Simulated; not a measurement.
# B2Sn5Rh6, PBEsol: a self-consistent calculation at fixed positions

Program: an electronic-structure code (development build), plane waves with its own PAW datasets. The cell is strained, with displaced atoms. It was generated, and needn't be a real material.

## Input

Lengths are in Å, energies in eV and positions fractional. Keys for the starting density, mixing and convergence are left out.

```yaml
crystal:
  lattice:
    - [3.365389, 5.84884, -0.074906]
    - [-3.411286, 5.875338, -0.055068]
    - [-0.016885, -0.063869, 5.689026]
  atoms:
    - { symbol: B, position: [0.998128, 0.99871, 0.493723] }
    - { symbol: Sn, position: [0.000437, 0.601918, 0.007486] }
    - { symbol: Sn, position: [0.595107, 0.401963, 0.997354] }
    - { symbol: Sn, position: [0.395547, 0.012562, 0.002428] }
    - { symbol: B, position: [0.999744, 0.001587, 0.000719] }
    - { symbol: Sn, position: [0.338617, 0.327067, 0.497097] }
    - { symbol: Sn, position: [0.668451, 0.66768, 0.495385] }
    - { symbol: Rh, position: [0.254234, 0.740039, 0.256073] }
    - { symbol: Rh, position: [0.740177, 0.002538, 0.731059] }
    - { symbol: Rh, position: [0.999994, 0.262768, 0.255281] }
    - { symbol: Rh, position: [0.261335, 0.731182, 0.740403] }
    - { symbol: Rh, position: [0.743328, 0.002996, 0.257661] }
    - { symbol: Rh, position: [0.989809, 0.263157, 0.747108] }
kpoints:
  mp_grid: { grid: [3, 3, 3], shift: [0.0, 0.0, 0.0] }
magnetization:
  spin_polarized: false
scf:
  occupations: { method: fermi_dirac }
  lower_state_search: "off"
hamiltonian:
  pseudopotentials: { kind: paw }
  xc: pbesol
basis:
  ecutwfc: 420
```

## Result

- Free energy: -68092.0114 eV per cell, -5237.8470 eV per atom (its zero depends on the PAW datasets)
- Energy extrapolated to zero smearing: -68091.9285 eV per cell
- Valence electrons: 178
- k-points at the start of the run: 14
- Spin: not polarised

Electrons near each atom are the smooth valence density's integral over a sphere (radii in Å: B 1.15, Sn 1.40, Rh 1.40). The spheres may overlap, only waves up to 11 Å⁻¹ are summed, and the values aren't ionic charges.

| Atom | Electrons |
|---|---|
| B 1 | 2.86 |
| Sn 2 | 12.31 |
| Sn 3 | 12.31 |
| Sn 4 | 12.27 |
| B 5 | 2.78 |
| Sn 6 | 12.18 |
| Sn 7 | 12.16 |
| Rh 8 | 16.38 |
| Rh 9 | 16.36 |
| Rh 10 | 16.37 |
| Rh 11 | 16.32 |
| Rh 12 | 16.43 |
| Rh 13 | 16.34 |

Long-wave Fourier components of the smooth valence density, as its integral over the cell times exp(-iG·r), in electrons:

| h k l | d, Å | Re | Im |
|---|---|---|---|
| 0 1 0 | 5.887 | 10.9 | -1.44 |
| 1 1 0 | 5.861 | 12.6 | 2.22 |
| 1 0 0 | 5.847 | 12.3 | 0.66 |
| 0 0 1 | 5.688 | 6.87 | -1.28 |
| 1 1 -1 | 4.128 | 2.63 | -2.32 |
| 1 0 -1 | 4.111 | 4.46 | -0.46 |
| 0 1 -1 | 4.103 | 0.92 | -0.45 |
| 0 1 1 | 4.078 | 1.92 | -1.65 |
| 1 0 1 | 4.044 | 2.66 | -2.86 |
| 1 1 1 | 4.037 | 2.80 | 0.36 |
| 1 2 0 | 3.397 | -18.4 | 31.9 |
| 1 -1 0 | 3.388 | -17.3 | 29.6 |
| 2 1 0 | 3.373 | -14.7 | -30.6 |
| 0 2 0 | 2.943 | -13.6 | -2.79 |

This state isn't known to be the ground state.
